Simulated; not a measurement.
# H8Ba4W, a composed functional: a self-consistent calculation at fixed positions

Program: an electronic-structure code (development build), plane waves with its own PAW datasets. The cell is a crystal's, with a point defect. It was generated, and needn't be a real material.

## Input

Lengths are in Å, energies in eV and positions fractional. Keys for the starting density, mixing and convergence are left out.

```yaml
crystal:
  lattice:
    - [6.947805, 0.120729, 0.084786]
    - [0.074087, 4.119212, 0.041668]
    - [0.098093, 0.078558, 8.008584]
  atoms:
    - { symbol: H, position: [0.036459, 0.241652, 0.179555] }
    - { symbol: H, position: [0.450161, 0.747386, 0.667715] }
    - { symbol: H, position: [0.55783, 0.283921, 0.322776] }
    - { symbol: H, position: [0.955752, 0.732639, 0.823923] }
    - { symbol: Ba, position: [0.262604, 0.242396, 0.898164] }
    - { symbol: Ba, position: [0.24867, 0.763198, 0.385734] }
    - { symbol: Ba, position: [0.761224, 0.249209, 0.616788] }
    - { symbol: Ba, position: [0.753259, 0.753638, 0.106719] }
    - { symbol: H, position: [0.654647, 0.255389, 0.909823] }
    - { symbol: H, position: [0.861013, 0.757995, 0.419843] }
    - { symbol: H, position: [0.143585, 0.25563, 0.593338] }
    - { symbol: H, position: [0.358461, 0.749291, 0.090547] }
    - { symbol: W, position: [0.452185, 0.133338, 0.207553] }
kpoints:
  mp_grid: { grid: [3, 5, 3], shift: [0.0, 0.0, 0.0] }
magnetization:
  spin_polarized: false
scf:
  occupations: { method: gaussian, width: 0.1619 }
  lower_state_search: "off"
hamiltonian:
  pseudopotentials: { kind: paw }
  xc: { exchange: r2scan, correlation: pbe }
basis:
  ecutwfc: 500
```

## Result

- Free energy: -34376.2005 eV per cell, -2644.3231 eV per atom (its zero depends on the PAW datasets)
- Energy extrapolated to zero smearing: -34376.1682 eV per cell
- Valence electrons: 62
- k-points at the start of the run: 23
- Spin: not polarised

Electrons near each atom are the smooth valence density's integral over a sphere (radii in Å: H 0.66, Ba 1.40, W 1.40). The spheres may overlap, only waves up to 11 Å⁻¹ are summed, and the values aren't ionic charges.

| Atom | Electrons |
|---|---|
| H 1 | 0.59 |
| H 2 | 0.61 |
| H 3 | 1.00 |
| H 4 | 0.61 |
| Ba 5 | 7.41 |
| Ba 6 | 7.56 |
| Ba 7 | 7.34 |
| Ba 8 | 7.51 |
| H 9 | 0.64 |
| H 10 | 0.64 |
| H 11 | 0.63 |
| H 12 | 0.67 |
| W 13 | 13.08 |

Long-wave Fourier components of the smooth valence density, as its integral over the cell times exp(-iG·r), in electrons:

| h k l | d, Å | Re | Im |
|---|---|---|---|
| 0 0 1 | 8.006 | 3.91 | -12.4 |
| 1 0 0 | 6.943 | -11.4 | -3.51 |
| 1 0 1 | 5.308 | -7.78 | 9.69 |
| 1 0 -1 | 5.184 | -0.08 | -10.9 |
| 0 1 0 | 4.117 | 7.23 | -7.15 |
| 0 0 2 | 4.003 | -5.02 | -5.10 |
| 0 1 1 | 3.690 | 5.77 | -8.16 |
| 0 1 -1 | 3.633 | -2.45 | 4.06 |
| 1 1 0 | 3.597 | -7.62 | 4.05 |
| 1 0 2 | 3.504 | 19.7 | 5.61 |
| 1 -1 0 | 3.488 | -3.57 | -8.37 |
| 2 0 0 | 3.471 | -8.11 | 6.35 |
| 1 0 -2 | 3.432 | -5.14 | -1.62 |
| 1 1 1 | 3.317 | -8.67 | 8.46 |

This state isn't known to be the ground state.
